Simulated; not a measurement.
# Ge2O10Li2Ta2, a composed functional: a self-consistent calculation at fixed positions

Program: an electronic-structure code (development build), plane waves with its own PAW datasets. The cell is strained, with displaced atoms. It was generated, and needn't be a real material.

## Input

Lengths are in Å, energies in eV and positions fractional. Keys for the starting density, mixing and convergence are left out.

```yaml
crystal:
  lattice:
    - [3.769213, 4.08902, -0.019088]
    - [3.755381, -4.076109, -0.042089]
    - [3.724539, -0.01218, -6.496367]
  atoms:
    - { symbol: Ge, position: [0.355457, 0.652644, 0.754024] }
    - { symbol: Ge, position: [0.632103, 0.357596, 0.252155] }
    - { symbol: O, position: [0.703519, 0.698734, 0.649452] }
    - { symbol: O, position: [0.308532, 0.290824, 0.848844] }
    - { symbol: O, position: [0.291557, 0.294053, 0.356825] }
    - { symbol: O, position: [0.683206, 0.694014, 0.141916] }
    - { symbol: O, position: [0.226415, 0.759807, 0.941975] }
    - { symbol: O, position: [0.225368, 0.758529, 0.557463] }
    - { symbol: O, position: [0.761255, 0.241091, 0.059295] }
    - { symbol: O, position: [0.758297, 0.237687, 0.450434] }
    - { symbol: O, position: [0.069329, 0.930747, 0.241315] }
    - { symbol: O, position: [0.927669, 0.066267, 0.754267] }
    - { symbol: Li, position: [0.291592, 0.708225, 0.256613] }
    - { symbol: Li, position: [0.700543, 0.291958, 0.748364] }
    - { symbol: Ta, position: [0.992607, 0.991891, 0.998338] }
    - { symbol: Ta, position: [0.992013, 0.997146, 0.509241] }
kpoints:
  mp_grid: { grid: [4, 4, 3], shift: [0.5, 0.0, 0.5] }
magnetization:
  spin_polarized: false
scf:
  occupations: { method: fermi_dirac }
  lower_state_search: "off"
hamiltonian:
  pseudopotentials: { kind: paw }
  xc: { exchange: { slater: 0.19, rpw86: 0.81 }, correlation: lda }
basis:
  ecutwfc: 420
```

## Result

- Free energy: -34882.1348 eV per cell, -2180.1334 eV per atom (its zero depends on the PAW datasets)
- Energy extrapolated to zero smearing: -34882.1348 eV per cell
- Valence electrons: 120
- k-points at the start of the run: 24
- Spin: not polarised

Electrons near each atom are the smooth valence density's integral over a sphere (radii in Å: Ge 1.40, O 0.95, Li 1.40, Ta 1.40). The spheres may overlap, only waves up to 11 Å⁻¹ are summed, and the values aren't ionic charges.

| Atom | Electrons |
|---|---|
| Ge 1 | 14.74 |
| Ge 2 | 15.01 |
| O 3 | 5.86 |
| O 4 | 5.79 |
| O 5 | 5.88 |
| O 6 | 5.89 |
| O 7 | 5.90 |
| O 8 | 5.81 |
| O 9 | 5.82 |
| O 10 | 5.80 |
| O 11 | 5.84 |
| O 12 | 5.92 |
| Li 13 | 3.32 |
| Li 14 | 3.31 |
| Ta 15 | 11.97 |
| Ta 16 | 11.97 |

Long-wave Fourier components of the smooth valence density, as its integral over the cell times exp(-iG·r), in electrons:

| h k l | d, Å | Re | Im |
|---|---|---|---|
| 0 0 1 | 6.466 | 0.38 | 1.25 |
| 1 0 0 | 5.098 | 7.85 | 0.33 |
| 1 0 1 | 5.090 | 15.4 | 1.38 |
| 0 1 1 | 5.090 | -16.9 | 2.46 |
| 0 1 0 | 5.070 | 8.77 | 0.90 |
| 1 -1 0 | 4.082 | 15.5 | -1.39 |
| 1 1 1 | 3.762 | 0.54 | -0.20 |
| 1 -1 -1 | 3.461 | 23.5 | 0.58 |
| 1 -1 1 | 3.443 | -22.7 | -0.85 |
| 0 1 2 | 3.408 | 38.4 | -0.74 |
| 1 0 -1 | 3.406 | -14.0 | -1.34 |
| 1 0 2 | 3.399 | 41.1 | 0.48 |
| 0 1 -1 | 3.389 | 15.1 | -0.16 |
| 1 1 2 | 3.255 | -11.7 | 0.42 |

This state isn't known to be the ground state.
